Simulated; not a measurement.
# Ni2Te2, PBE with spin-orbit coupling: a self-consistent calculation at fixed positions

Program: an electronic-structure code (development build), plane waves with its own PAW datasets. The cell is a known structure type with other elements put in, at an estimated volume. It was generated, and needn't be a real material.

## Input

Lengths are in Å, energies in eV and positions fractional. Keys for the starting density, mixing and convergence are left out.

```yaml
crystal:
  lattice:
    - [3.910466, 0.0, 0.0]
    - [-1.955233, 3.386566, 0.0]
    - [0.0, 0.0, 6.100956]
  atoms:
    - { symbol: Ni, position: [0.0, 0.0, 0.0], spin: 2, spin_axis: [0.0, 0.0, 1.0] }
    - { symbol: Ni, position: [0.0, 0.0, 0.5], spin: 2, spin_axis: [0.0, 0.0, 1.0] }
    - { symbol: Te, position: [0.33333, 0.66667, 0.25] }
    - { symbol: Te, position: [0.66666, 0.33333, 0.75] }
kpoints:
  mp_grid: { grid: [5, 5, 3], shift: [0.0, 0.0, 0.0] }
magnetization:
  noncollinear: true
  spin_orbit: true
scf:
  occupations: { method: fermi_dirac }
hamiltonian:
  pseudopotentials: { kind: paw_fr }
  xc: pbe
basis:
  ecutwfc: 420
```

## Result

- Free energy: -25645.7572 eV per cell, -6411.4393 eV per atom (its zero depends on the PAW datasets)
- Energy extrapolated to zero smearing: -25645.7043 eV per cell
- Valence electrons: 68
- k-points at the start of the run: 10
- Spin: spinor wavefunctions, with every site's spin moment under 0.01 μB

Electrons near each atom are the smooth valence density's integral over a sphere (radii in Å: Ni 1.38, Te 1.40). The spheres may overlap, only waves up to 11 Å⁻¹ are summed, and the values aren't ionic charges.

| Atom | Electrons |
|---|---|
| Ni 1 | 17.48 |
| Ni 2 | 17.48 |
| Te 3 | 14.10 |
| Te 4 | 14.10 |

Long-wave Fourier components of the smooth valence density, as its integral over the cell times exp(-iG·r), in electrons:

| h k l | d, Å | Re | Im |
|---|---|---|---|
| 0 1 0 | 3.387 | 18.4 | 0.00 |
| 1 0 0 | 3.387 | 18.4 | 0.00 |
| 1 -1 0 | 3.387 | 18.4 | 0.00 |
| 0 0 2 | 3.050 | 8.51 | 0.00 |
| 0 1 1 | 2.961 | 16.0 | 0.00 |
| 0 1 -1 | 2.961 | -16.0 | 0.00 |
| 1 0 1 | 2.961 | -16.0 | 0.00 |
| 1 0 -1 | 2.961 | 16.0 | 0.00 |
| 1 -1 1 | 2.961 | 16.0 | 0.00 |
| 1 -1 -1 | 2.961 | -16.0 | 0.00 |
| 0 1 2 | 2.267 | 30.1 | 0.00 |
| 0 1 -2 | 2.267 | 30.1 | 0.00 |
| 1 0 2 | 2.267 | 30.1 | 0.00 |
| 1 0 -2 | 2.267 | 30.1 | 0.00 |

This state isn't known to be the ground state.
